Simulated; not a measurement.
# V4C4O12, PBE: a self-consistent calculation at fixed positions

Program: an electronic-structure code (development build), plane waves with its own PAW datasets. The cell is a known structure type with other elements put in, at an estimated volume. It was generated, and needn't be a real material.

## Input

Lengths are in Å, energies in eV and positions fractional. Keys for the starting density, mixing and convergence are left out.

```yaml
crystal:
  lattice:
    - [2.34947059, 4.06940473, 0.0]
    - [-2.34947059, 1.35647187, 5.02740719]
    - [4.69894119, -2.71293286, 5.02740719]
  atoms:
    - { symbol: V, position: [0.0, 0.0, 0.0], spin: 2.0 }
    - { symbol: V, position: [0.5, 0.5, 0.5], spin: 2.0 }
    - { symbol: V, position: [0.0, 0.0, 0.5], spin: 2.0 }
    - { symbol: V, position: [0.5, 0.5, 0.0], spin: 2.0 }
    - { symbol: C, position: [0.0, 0.5, 0.25] }
    - { symbol: C, position: [0.5, 0.0, 0.75] }
    - { symbol: C, position: [0.0, 0.5, 0.75] }
    - { symbol: C, position: [0.5, 0.0, 0.25] }
    - { symbol: O, position: [0.2234, 0.0, 0.75] }
    - { symbol: O, position: [0.7234, 0.5, 0.25] }
    - { symbol: O, position: [0.1383, 0.3617, 0.3883] }
    - { symbol: O, position: [0.6383, 0.8617, 0.8883] }
    - { symbol: O, position: [0.1383, 0.6383, 0.1117] }
    - { symbol: O, position: [0.6383, 0.1383, 0.6117] }
    - { symbol: O, position: [0.2766, 0.5, 0.75] }
    - { symbol: O, position: [0.7766, 0.0, 0.25] }
    - { symbol: O, position: [0.3617, 0.1383, 0.1117] }
    - { symbol: O, position: [0.8617, 0.6383, 0.6117] }
    - { symbol: O, position: [0.3617, 0.8617, 0.3883] }
    - { symbol: O, position: [0.8617, 0.3617, 0.8883] }
kpoints:
  mp_grid: { grid: [4, 3, 3], shift: [0.5, 0.0, 0.0] }
magnetization:
  spin_polarized: true
scf:
  occupations: { method: cold, width: 0.1526 }
hamiltonian:
  pseudopotentials: { kind: paw }
  xc: pbe
basis:
  ecutwfc: 420
```

## Result

- Free energy: -19463.3802 eV per cell, -973.1690 eV per atom (its zero depends on the PAW datasets)
- Energy extrapolated to zero smearing: -19463.3802 eV per cell
- Valence electrons: 140
- k-points at the start of the run: 10
- Spin: collinear
- Total spin moment of the cell: about 12.0 μB

Electrons near each atom are the smooth valence density's integral over a sphere (radii in Å: V 1.40, C 1.06, O 0.95). The spheres may overlap, only waves up to 11 Å⁻¹ are summed, and the values aren't ionic charges. The spin moments are the program's own, from other spheres that don't overlap.

| Atom | Electrons | Spin moment, μB |
|---|---|---|
| V 1 | 12.28 | 2.19 |
| V 2 | 12.28 | 2.19 |
| V 3 | 12.28 | 2.19 |
| V 4 | 12.28 | 2.19 |
| C 5 | 5.82 | 0.05 |
| C 6 | 5.82 | 0.05 |
| C 7 | 5.82 | 0.05 |
| C 8 | 5.82 | 0.05 |
| O 9 | 5.98 | -0.01 |
| O 10 | 5.98 | -0.01 |
| O 11 | 5.98 | -0.01 |
| O 12 | 5.98 | -0.01 |
| O 13 | 5.98 | -0.01 |
| O 14 | 5.98 | -0.01 |
| O 15 | 5.98 | -0.01 |
| O 16 | 5.98 | -0.01 |
| O 17 | 5.98 | -0.01 |
| O 18 | 5.98 | -0.01 |
| O 19 | 5.98 | -0.01 |
| O 20 | 5.98 | -0.01 |

Long-wave Fourier components of the smooth valence density, as its integral over the cell times exp(-iG·r), in electrons:

| h k l | d, Å | Re | Im |
|---|---|---|---|
| 1 -1 0 | 3.581 | 14.8 | 0.00 |
| 1 1 0 | 3.581 | 14.8 | 0.00 |
| 0 0 2 | 3.581 | 14.8 | 0.00 |
| 0 2 0 | 2.766 | 50.1 | 0.00 |
| 1 1 2 | 2.766 | 50.1 | 0.00 |
| 1 -1 -2 | 2.766 | 50.1 | 0.00 |
| 0 2 2 | 2.514 | -24.0 | 0.00 |
| 2 0 0 | 2.349 | 14.6 | 0.00 |
| 1 -1 2 | 2.349 | 14.6 | 0.00 |
| 1 1 -2 | 2.349 | 14.6 | 0.00 |
| 2 1 1 | 2.128 | 30.2 | 0.00 |
| 2 -1 -1 | 2.128 | -30.2 | 0.00 |
| 1 -2 1 | 2.128 | 30.2 | 0.00 |
| 1 2 -1 | 2.128 | -30.2 | 0.00 |

This state isn't known to be the ground state.
